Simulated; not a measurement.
# TaSe2, r2SCAN0: a self-consistent calculation at fixed positions

Program: an electronic-structure code (development build), plane waves with its own PAW datasets. The cell matches entry 2106934 of the Crystallography Open Database, at 1.017 times its volume per atom.

## Input

Lengths are in Å, energies in eV and positions fractional. Keys for the starting density, mixing and convergence are left out.

```yaml
crystal:
  lattice:
    - [-3.439881, 0.0, 0.0]
    - [1.71994, 0.0, 12.237671]
    - [1.71994, 3.001475, 0.0]
  atoms:
    - { symbol: Ta, position: [0.0, 0.0, 0.0] }
    - { symbol: Se, position: [0.26563, 0.86326, 0.668] }
    - { symbol: Se, position: [0.40237, 0.13674, 0.668] }
kpoints:
  mp_grid: { grid: [4, 1, 4], shift: [0, 0, 0] }
magnetization:
  spin_polarized: false
scf:
  occupations: { method: gaussian, width: 0.0666 }
hamiltonian:
  pseudopotentials: { kind: paw }
  xc: r2scan0
basis:
  ecutwfc: 500
```

## Result

The hybrid ran on the mesh above. Its free energy and density were then corrected to a 6×2×6 mesh, by adding the change that an r2SCAN run showed between the two meshes.

- Free energy: -20897.5558 eV per cell, -6965.8519 eV per atom (its zero depends on the PAW datasets)
- Valence electrons: 45
- k-points at the start of the run: 7
- Spin: not polarised

Electrons near each atom are the smooth valence density's integral over a sphere (radii in Å: Ta 1.40, Se 1.40). The spheres may overlap, only waves up to 11 Å⁻¹ are summed, and the values aren't ionic charges.

| Atom | Electrons |
|---|---|
| Ta 1 | 11.17 |
| Se 2 | 15.17 |
| Se 3 | 15.17 |

Long-wave Fourier components of the smooth valence density, as the integral over the cell of the density times exp(-iG·r), in electrons:

| h k l | d, Å | Re | Im |
|---|---|---|---|
| 0 1 0 | 12.238 | 32.7 | 0.00 |
| 0 2 0 | 6.119 | 6.46 | 0.00 |
| 0 3 0 | 4.079 | -12.9 | 0.00 |
| 0 4 0 | 3.059 | -14.6 | 0.00 |
| 0 0 1 | 3.002 | -4.26 | 19.0 |
| 1 0 0 | 2.963 | -3.52 | -17.0 |
| 1 0 -1 | 2.963 | -3.52 | 17.0 |
| 1 -1 0 | 2.963 | -3.52 | -17.0 |
| 1 -1 -1 | 2.963 | -3.52 | 17.0 |
| 0 1 1 | 2.915 | -0.64 | 12.2 |
| 0 1 -1 | 2.915 | -0.64 | -12.2 |
| 1 1 0 | 2.803 | 3.01 | -5.03 |
| 1 1 -1 | 2.803 | 3.01 | 5.03 |
| 1 -2 0 | 2.803 | 3.01 | -5.03 |

This state isn't known to be the ground state.
